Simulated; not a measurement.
# Pd3Tm, PBE: a self-consistent calculation at fixed positions

Program: an electronic-structure code (development build), plane waves with its own PAW datasets. The cell matches entry 1523655 of the Crystallography Open Database, at 0.966 times its volume per atom.

## Input

Lengths are in Å, energies in eV and positions fractional. Keys for the starting density, mixing and convergence are left out.

```yaml
crystal:
  lattice:
    - [4.00026149, 0.0, 0.0]
    - [0.0, 4.00026149, 0.0]
    - [0.0, 0.0, 4.00026149]
  atoms:
    - { symbol: Pd, position: [0.0, 0.5, 0.5], spin: 1.0 }
    - { symbol: Pd, position: [0.5, 0.0, 0.5], spin: -1.0 }
    - { symbol: Pd, position: [0.5, 0.5, 0.0], spin: 1.0 }
    - { symbol: Tm, position: [0.0, 0.0, 0.0], spin: -2.0 }
kpoints:
  mp_grid: { grid: [5, 5, 5], shift: [0.5, 0.5, 0.5] }
magnetization:
  spin_polarized: true
scf:
  occupations: { method: fermi_dirac }
hamiltonian:
  pseudopotentials: { kind: paw }
  xc: pbe
basis:
  ecutwfc: 420
```

## Result

- Free energy: -33832.8313 eV per cell, -8458.2078 eV per atom (its zero depends on the PAW datasets)
- Energy extrapolated to zero smearing: -33832.7023 eV per cell
- Valence electrons: 77
- k-points at the start of the run: 63 (the crystal's symmetry wasn't imposed)
- Spin: collinear
- Total spin moment of the cell: about -1.7 μB

Electrons near each atom are the smooth valence density's integral over a sphere (radii in Å: Pd 1.40, Tm 1.40). The spheres may overlap, only waves up to 11 Å⁻¹ are summed, and the values aren't ionic charges. The spin moments are the program's own, from other spheres that don't overlap.

| Atom | Electrons | Spin moment, μB |
|---|---|---|
| Pd 1 | 17.43 | -0.03 |
| Pd 2 | 17.43 | -0.03 |
| Pd 3 | 17.43 | -0.03 |
| Tm 4 | 21.10 | -1.61 |

Long-wave Fourier components of the smooth valence density, as its integral over the cell times exp(-iG·r), in electrons:

| h k l | d, Å | Re | Im |
|---|---|---|---|
| 0 0 1 | 4.000 | 4.11 | 0.00 |
| 0 1 0 | 4.000 | 4.11 | 0.00 |
| 1 0 0 | 4.000 | 4.11 | 0.00 |
| 0 1 1 | 2.829 | 4.05 | 0.00 |
| 0 1 -1 | 2.829 | 4.05 | 0.00 |
| 1 0 1 | 2.829 | 4.05 | 0.00 |
| 1 0 -1 | 2.829 | 4.05 | 0.00 |
| 1 1 0 | 2.829 | 4.05 | 0.00 |
| 1 -1 0 | 2.829 | 4.05 | 0.00 |
| 1 1 1 | 2.310 | 40.0 | 0.00 |
| 1 1 -1 | 2.310 | 40.0 | 0.00 |
| 1 -1 1 | 2.310 | 40.0 | 0.00 |
| 1 -1 -1 | 2.310 | 40.0 | 0.00 |
| 0 0 2 | 2.000 | 33.7 | 0.00 |

This state isn't known to be the ground state. An open f shell has many self-consistent states, and a run often ends in a higher one.
